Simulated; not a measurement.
# F6AgSnTi, PBE +U: a self-consistent calculation at fixed positions

Program: an electronic-structure code (development build), plane waves with its own PAW datasets. The cell is a crystal's, with a point defect. It was generated, and needn't be a real material.

## Input

Lengths are in Å, energies in eV and positions fractional. Keys for the starting density, mixing and convergence are left out.

```yaml
crystal:
  lattice:
    - [5.534457, 0.059363, 0.04595]
    - [-2.637126, 4.906496, -0.028932]
    - [0.085273, -2.949547, 5.264879]
  atoms:
    - { symbol: F, position: [0.246338, 0.835459, 0.72981] }
    - { symbol: F, position: [0.741777, 0.144496, 0.258928] }
    - { symbol: F, position: [0.577747, 0.455075, 0.717546] }
    - { symbol: F, position: [0.4189, 0.572448, 0.285219] }
    - { symbol: F, position: [0.871166, 0.104336, 0.716455] }
    - { symbol: F, position: [0.144423, 0.882091, 0.268853] }
    - { symbol: Ag, position: [0.00164, 0.00077, 0.011106] }
    - { symbol: Sn, position: [0.478148, 0.989779, 0.495217] }
    - { symbol: Ti, position: [0.792987, 0.561948, 0.351698] }
kpoints:
  mp_grid: { grid: [4, 4, 4], shift: [0.5, 0.0, 0.0] }
magnetization:
  spin_polarized: true
scf:
  occupations: { method: fermi_dirac }
hamiltonian:
  pseudopotentials: { kind: paw }
  xc: pbe
  hubbard:
    projectors: all-electron-ortho-atomic
    sites: [{ species: Ti, l: d, u: 5.46, j: 0.78 }]
total_charge: 2
basis:
  ecutwfc: 420
```

## Result

- Free energy: -20975.2990 eV per cell, -2330.5888 eV per atom (its zero depends on the PAW datasets)
- Energy extrapolated to zero smearing: -20975.2490 eV per cell
- Valence electrons: 85
- k-points at the start of the run: 32
- Spin: collinear
- Total spin moment of the cell: about 1.0 μB

Electrons near each atom are the smooth valence density's integral over a sphere (radii in Å: F 0.96, Ag 1.40, Sn 1.40, Ti 1.40). The spheres may overlap, only waves up to 11 Å⁻¹ are summed, and the values aren't ionic charges. The spin moments are the program's own, from other spheres that don't overlap.

| Atom | Electrons | Spin moment, μB |
|---|---|---|
| F 1 | 6.61 | -0.02 |
| F 2 | 6.69 | -0.03 |
| F 3 | 6.58 | 0.00 |
| F 4 | 6.70 | 0.00 |
| F 5 | 6.58 | -0.03 |
| F 6 | 6.71 | -0.01 |
| Ag 7 | 17.67 | -0.23 |
| Sn 8 | 12.26 | 0.00 |
| Ti 9 | 10.23 | 0.99 |

Eigenvalues of the Hubbard occupation matrices (spin up; spin down):

- Ti 9 3d: 0.04 0.08 0.09 0.41 0.99; 0.02 0.03 0.04 0.08 0.09

Long-wave Fourier components of the smooth valence density, as its integral over the cell times exp(-iG·r), in electrons:

| h k l | d, Å | Re | Im |
|---|---|---|---|
| 0 0 1 | 5.260 | -6.46 | -8.82 |
| 1 0 0 | 4.763 | 4.69 | 6.48 |
| 0 1 -1 | 4.619 | 5.58 | -7.47 |
| 1 -1 0 | 4.545 | 4.11 | -8.46 |
| 0 1 0 | 4.301 | 22.0 | 5.70 |
| 1 -1 1 | 4.076 | 20.1 | 5.40 |
| 1 0 -1 | 4.040 | 20.1 | -1.77 |
| 1 0 1 | 3.175 | 24.2 | -4.67 |
| 1 -1 -1 | 3.030 | 21.8 | 3.94 |
| 0 1 -2 | 2.989 | 22.5 | 6.91 |
| 1 1 -1 | 2.866 | 16.1 | 1.77 |
| 1 -2 1 | 2.781 | 7.45 | -2.13 |
| 2 -1 0 | 2.763 | 10.4 | 1.07 |
| 0 1 1 | 2.736 | 11.9 | 0.89 |

This state isn't known to be the ground state.
